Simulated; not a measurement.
# CuO2Cr, revPBE0: a self-consistent calculation at fixed positions

Program: an electronic-structure code (development build), plane waves with its own PAW datasets. The cell is strained, with displaced atoms. It was generated, and needn't be a real material.

## Input

Lengths are in Å, energies in eV and positions fractional. Keys for the starting density, mixing and convergence are left out.

```yaml
crystal:
  lattice:
    - [2.999096, 0.035369, 0.031802]
    - [-1.468918, 2.56686, 0.016213]
    - [0.040544, -1.651941, 5.579029]
  atoms:
    - { symbol: Cu, position: [0.01048, 0.003399, 0.006067], spin: 1.0 }
    - { symbol: O, position: [0.106921, 0.205973, 0.319933] }
    - { symbol: O, position: [0.900848, 0.789317, 0.673236] }
    - { symbol: Cr, position: [0.51801, 0.012977, 0.494601], spin: -3.0 }
kpoints:
  mp_grid: { grid: [4, 4, 2], shift: [0, 0, 0] }
magnetization:
  spin_polarized: true
scf:
  occupations: { method: gaussian, width: 0.0209 }
hamiltonian:
  pseudopotentials: { kind: paw }
  xc: revpbe0
basis:
  ecutwfc: 420
```

## Result

The hybrid ran on the mesh above. Its free energy and density were then corrected to a 7×7×3 mesh, by adding the change that a revPBE run showed between the two meshes.

- Free energy: -11144.5798 eV per cell, -2786.1450 eV per atom (its zero depends on the PAW datasets)
- Valence electrons: 45
- k-points at the start of the run: 20
- Spin: collinear
- Total spin moment of the cell: about -3.0 μB

Electrons near each atom are the smooth valence density's integral over a sphere (radii in Å: Cu 1.40, O 0.95, Cr 1.40). The spheres may overlap, only waves up to 11 Å⁻¹ are summed, and the values aren't ionic charges. The spin moments are the program's own, from other spheres that don't overlap.

| Atom | Electrons | Spin moment, μB |
|---|---|---|
| Cu 1 | 19.19 | 0.00 |
| O 2 | 5.87 | 0.00 |
| O 3 | 5.81 | 0.01 |
| Cr 4 | 14.08 | -2.44 |

Long-wave Fourier components of the smooth valence density, as its integral over the cell times exp(-iG·r), in electrons:

| h k l | d, Å | Re | Im |
|---|---|---|---|
| 0 0 1 | 5.598 | 0.34 | -1.17 |
| 0 0 2 | 2.799 | 17.8 | -0.71 |
| 1 0 0 | 2.601 | 11.7 | -0.10 |
| 0 1 -1 | 2.544 | 11.2 | 1.15 |
| 1 -1 0 | 2.536 | 11.4 | -0.58 |
| 0 1 0 | 2.486 | 23.3 | -0.92 |
| 1 0 -1 | 2.479 | 22.7 | -1.61 |
| 1 -1 1 | 2.459 | 22.7 | -1.10 |
| 1 0 1 | 2.254 | 13.5 | -1.88 |
| 1 -1 -1 | 2.185 | 13.3 | -0.17 |
| 0 1 -2 | 2.176 | 13.0 | -0.23 |
| 0 1 1 | 2.073 | -1.37 | -0.61 |
| 1 -1 2 | 2.045 | -1.25 | -1.68 |
| 1 0 -2 | 2.035 | -0.99 | 1.74 |

This state isn't known to be the ground state. A hybrid can settle in a wrong state on a partly filled d or f shell, so these values are doubtful.
